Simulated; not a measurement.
# BaPtSb3, PBE: a self-consistent calculation at fixed positions

Program: an electronic-structure code (development build), plane waves with its own PAW datasets. The cell is a known structure type with other elements put in, then strained and with its atoms displaced. It was generated, and needn't be a real material.

## Input

Lengths are in Å, energies in eV and positions fractional. Keys for the starting density, mixing and convergence are left out.

```yaml
crystal:
  lattice:
    - [0.021494, 5.096224, 0.044705]
    - [4.976077, 0.021494, 0.106946]
    - [2.37887, 2.508732, -5.783707]
  atoms:
    - { symbol: Ba, position: [0.042695, 0.058579, 0.906272] }
    - { symbol: Pt, position: [0.678908, 0.658667, 0.689033] }
    - { symbol: Sb, position: [0.378352, 0.382093, 0.217212] }
    - { symbol: Sb, position: [0.802044, 0.254549, 0.464944] }
    - { symbol: Sb, position: [0.210134, 0.798436, 0.485775] }
kpoints:
  mp_grid: { grid: [4, 4, 3], shift: [0.5, 0.5, 0.0] }
magnetization:
  spin_polarized: false
scf:
  occupations: { method: fermi_dirac }
  lower_state_search: "off"
hamiltonian:
  pseudopotentials: { kind: paw }
  xc: pbe
basis:
  ecutwfc: 420
```

## Result

- Free energy: -37927.6249 eV per cell, -7585.5250 eV per atom (its zero depends on the PAW datasets)
- Energy extrapolated to zero smearing: -37927.5627 eV per cell
- Valence electrons: 73
- k-points at the start of the run: 24
- Spin: not polarised

Electrons near each atom are the smooth valence density's integral over a sphere (radii in Å: Ba 1.40, Pt 1.40, Sb 1.40). The spheres may overlap, only waves up to 11 Å⁻¹ are summed, and the values aren't ionic charges.

| Atom | Electrons |
|---|---|
| Ba 1 | 7.35 |
| Pt 2 | 16.94 |
| Sb 3 | 13.13 |
| Sb 4 | 13.15 |
| Sb 5 | 13.21 |

Long-wave Fourier components of the smooth valence density, as its integral over the cell times exp(-iG·r), in electrons:

| h k l | d, Å | Re | Im |
|---|---|---|---|
| 0 0 1 | 5.855 | -22.5 | 2.19 |
| 1 0 0 | 4.702 | -2.27 | 3.14 |
| 0 1 0 | 4.648 | -7.74 | 1.58 |
| 1 0 1 | 4.643 | -18.9 | -2.79 |
| 0 1 1 | 4.510 | -16.6 | -3.64 |
| 1 1 1 | 3.573 | 6.71 | 0.10 |
| 1 -1 0 | 3.545 | 8.65 | -3.27 |
| 0 1 -1 | 3.135 | 16.6 | -8.39 |
| 1 0 -1 | 3.124 | 12.3 | -8.67 |
| 1 1 0 | 3.109 | 15.3 | -6.34 |
| 1 0 2 | 3.073 | 18.7 | 7.96 |
| 1 -1 1 | 3.057 | 18.1 | 8.85 |
| 0 1 2 | 3.010 | 21.2 | 8.75 |
| 1 -1 -1 | 3.009 | 14.9 | -2.78 |

This state isn't known to be the ground state.
